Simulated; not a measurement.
# Rb2F2Zn2Sb2, a composed functional: a self-consistent calculation at fixed positions

Program: an electronic-structure code (development build), plane waves with its own PAW datasets. The cell is a known structure type with other elements put in, then strained and with its atoms displaced. It was generated, and needn't be a real material.

## Input

Lengths are in Å, energies in eV and positions fractional. Keys for the starting density, mixing and convergence are left out.

```yaml
crystal:
  lattice:
    - [4.596964, 0.006812, 0.008568]
    - [0.006812, 4.649518, -0.113744]
    - [0.018877, -0.25061, 10.106442]
  atoms:
    - { symbol: Rb, position: [0.750923, 0.760426, 0.343569] }
    - { symbol: Rb, position: [0.247634, 0.252899, 0.652338] }
    - { symbol: F, position: [0.24124, 0.797028, 0.504788] }
    - { symbol: F, position: [0.774538, 0.211956, 0.49657] }
    - { symbol: Zn, position: [0.243593, 0.762256, 0.003264] }
    - { symbol: Zn, position: [0.735868, 0.189676, 0.979073] }
    - { symbol: Sb, position: [0.216459, 0.24008, 0.171768] }
    - { symbol: Sb, position: [0.785139, 0.754715, 0.847187] }
kpoints:
  mp_grid: { grid: [4, 4, 2], shift: [0.0, 0.5, 0.5] }
magnetization:
  spin_polarized: false
scf:
  occupations: { method: cold, width: 0.0777 }
  lower_state_search: "off"
hamiltonian:
  pseudopotentials: { kind: paw }
  xc: { exchange: r2scan, correlation: pbe }
basis:
  ecutwfc: 500
```

## Result

- Free energy: -27824.0233 eV per cell, -3478.0029 eV per atom (its zero depends on the PAW datasets)
- Energy extrapolated to zero smearing: -27824.0285 eV per cell
- Valence electrons: 86
- k-points at the start of the run: 16
- Spin: not polarised

Electrons near each atom are the smooth valence density's integral over a sphere (radii in Å: Rb 1.40, F 0.96, Zn 1.40, Sb 1.40). The spheres may overlap, only waves up to 11 Å⁻¹ are summed, and the values aren't ionic charges.

| Atom | Electrons |
|---|---|
| Rb 1 | 7.49 |
| Rb 2 | 7.49 |
| F 3 | 6.69 |
| F 4 | 6.69 |
| Zn 5 | 11.08 |
| Zn 6 | 11.16 |
| Sb 7 | 12.95 |
| Sb 8 | 13.13 |

Long-wave Fourier components of the smooth valence density, as its integral over the cell times exp(-iG·r), in electrons:

| h k l | d, Å | Re | Im |
|---|---|---|---|
| 0 0 1 | 10.097 | 14.3 | 0.34 |
| 0 0 2 | 5.049 | 18.2 | 3.30 |
| 0 1 0 | 4.645 | 9.32 | 0.66 |
| 1 0 0 | 4.597 | 6.00 | -0.11 |
| 0 1 -1 | 4.301 | 9.53 | 2.43 |
| 1 0 1 | 4.190 | -9.28 | 1.02 |
| 1 0 -1 | 4.178 | 10.5 | 1.30 |
| 0 1 1 | 4.143 | -6.70 | 1.86 |
| 0 1 -2 | 3.506 | 30.4 | 1.71 |
| 1 0 2 | 3.405 | -30.3 | 1.49 |
| 1 0 -2 | 3.393 | 28.1 | 1.30 |
| 0 0 3 | 3.366 | -4.48 | 6.82 |
| 0 1 2 | 3.337 | -16.2 | 3.53 |
| 1 1 0 | 3.272 | 0.58 | 2.91 |

This state isn't known to be the ground state.
